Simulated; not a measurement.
# VNa15Cl16, r2SCAN: a self-consistent calculation at fixed positions

Program: an electronic-structure code (development build), plane waves with its own PAW datasets. The cell is a crystal's, with a point defect. It was generated, and needn't be a real material.

## Input

Lengths are in Å, energies in eV and positions fractional. Keys for the starting density, mixing and convergence are left out.

```yaml
crystal:
  lattice:
    - [-5.67305023, 5.67305023, 5.67305023]
    - [5.67305023, -5.67305023, 5.67305023]
    - [5.67305023, 5.67305023, -5.67305023]
  atoms:
    - { symbol: V, position: [0.0, 0.0, 0.0], spin: 2.0 }
    - { symbol: Na, position: [0.0, 0.25, 0.75] }
    - { symbol: Na, position: [0.0, 0.5, 0.5] }
    - { symbol: Na, position: [0.0, 0.75, 0.25] }
    - { symbol: Na, position: [0.25, 0.0, 0.75] }
    - { symbol: Na, position: [0.25, 0.25, 0.5] }
    - { symbol: Na, position: [0.25, 0.5, 0.25] }
    - { symbol: Na, position: [0.25, 0.75, 0.0] }
    - { symbol: Na, position: [0.5, 0.0, 0.5] }
    - { symbol: Na, position: [0.5, 0.25, 0.25] }
    - { symbol: Na, position: [0.5, 0.5, 0.0] }
    - { symbol: Na, position: [0.5, 0.75, 0.75] }
    - { symbol: Na, position: [0.75, 0.0, 0.25] }
    - { symbol: Na, position: [0.75, 0.25, 0.0] }
    - { symbol: Na, position: [0.75, 0.5, 0.75] }
    - { symbol: Na, position: [0.75, 0.75, 0.5] }
    - { symbol: Cl, position: [0.5, 0.5, 0.5] }
    - { symbol: Cl, position: [0.5, 0.75, 0.25] }
    - { symbol: Cl, position: [0.5, 0.0, 0.0] }
    - { symbol: Cl, position: [0.5, 0.25, 0.75] }
    - { symbol: Cl, position: [0.75, 0.5, 0.25] }
    - { symbol: Cl, position: [0.75, 0.75, 0.0] }
    - { symbol: Cl, position: [0.75, 0.0, 0.75] }
    - { symbol: Cl, position: [0.75, 0.25, 0.5] }
    - { symbol: Cl, position: [0.0, 0.5, 0.0] }
    - { symbol: Cl, position: [0.0, 0.75, 0.75] }
    - { symbol: Cl, position: [0.0, 0.0, 0.5] }
    - { symbol: Cl, position: [0.0, 0.25, 0.25] }
    - { symbol: Cl, position: [0.25, 0.5, 0.75] }
    - { symbol: Cl, position: [0.25, 0.75, 0.5] }
    - { symbol: Cl, position: [0.25, 0.0, 0.25] }
    - { symbol: Cl, position: [0.25, 0.25, 0.0] }
kpoints:
  mp_grid: { grid: [3, 3, 3], shift: [0.0, 0.0, 0.0] }
magnetization:
  spin_polarized: true
scf:
  occupations: { method: gaussian, width: 0.0221 }
hamiltonian:
  pseudopotentials: { kind: paw }
  xc: r2scan
basis:
  ecutwfc: 500
total_charge: 2
```

## Result

- Free energy: -42652.1893 eV per cell, -1332.8809 eV per atom (its zero depends on the PAW datasets)
- Energy extrapolated to zero smearing: -42652.1860 eV per cell
- Valence electrons: 258
- k-points at the start of the run: 14 (the crystal's symmetry wasn't imposed)
- Spin: collinear

Electrons near each atom are the smooth valence density's integral over a sphere (radii in Å: V 1.40, Na 1.40, Cl 1.28). The spheres may overlap, only waves up to 11 Å⁻¹ are summed, and the values aren't ionic charges. The spin moments are the program's own, from other spheres that don't overlap.

| Atom | Electrons | Spin moment, μB |
|---|---|---|
| V 1 | 11.21 | 2.37 |
| Na 2 | 8.22 | 0.00 |
| Na 3 | 8.22 | 0.00 |
| Na 4 | 8.22 | 0.00 |
| Na 5 | 8.22 | 0.00 |
| Na 6 | 8.22 | 0.00 |
| Na 7 | 8.22 | 0.00 |
| Na 8 | 8.22 | 0.00 |
| Na 9 | 8.22 | 0.00 |
| Na 10 | 8.22 | 0.00 |
| Na 11 | 8.22 | 0.00 |
| Na 12 | 8.22 | 0.00 |
| Na 13 | 8.22 | 0.00 |
| Na 14 | 8.22 | 0.00 |
| Na 15 | 8.22 | 0.00 |
| Na 16 | 8.22 | 0.00 |
| Cl 17 | 6.22 | -0.03 |
| Cl 18 | 6.22 | -0.04 |
| Cl 19 | 6.22 | -0.03 |
| Cl 20 | 6.22 | -0.04 |
| Cl 21 | 6.22 | -0.04 |
| Cl 22 | 6.19 | -0.03 |
| Cl 23 | 6.19 | -0.03 |
| Cl 24 | 6.22 | -0.04 |
| Cl 25 | 6.22 | -0.04 |
| Cl 26 | 6.19 | -0.03 |
| Cl 27 | 6.22 | -0.03 |
| Cl 28 | 6.19 | -0.03 |
| Cl 29 | 6.22 | -0.04 |
| Cl 30 | 6.22 | -0.04 |
| Cl 31 | 6.19 | -0.03 |
| Cl 32 | 6.19 | -0.03 |

Long-wave Fourier components of the smooth valence density, as its integral over the cell times exp(-iG·r), in electrons:

| h k l | d, Å | Re | Im |
|---|---|---|---|
| 1 0 0 | 8.023 | 3.20 | 0.00 |
| 0 0 1 | 8.023 | 3.20 | 0.00 |
| 0 1 0 | 8.023 | 3.21 | 0.00 |
| 0 1 -1 | 8.023 | 3.21 | 0.00 |
| 1 0 -1 | 8.023 | 3.20 | 0.00 |
| 1 -1 0 | 8.023 | 3.21 | 0.00 |
| 1 1 -1 | 5.673 | 2.64 | 0.00 |
| 1 -1 1 | 5.673 | 2.64 | 0.00 |
| 1 -1 -1 | 5.673 | 2.64 | 0.00 |
| 0 1 -2 | 4.632 | 2.74 | 0.00 |
| 0 2 -1 | 4.632 | 2.74 | 0.00 |
| 1 0 1 | 4.632 | 2.73 | 0.00 |
| 1 1 0 | 4.632 | 2.74 | 0.00 |
| 2 0 -1 | 4.632 | 2.73 | 0.00 |

This state isn't known to be the ground state.
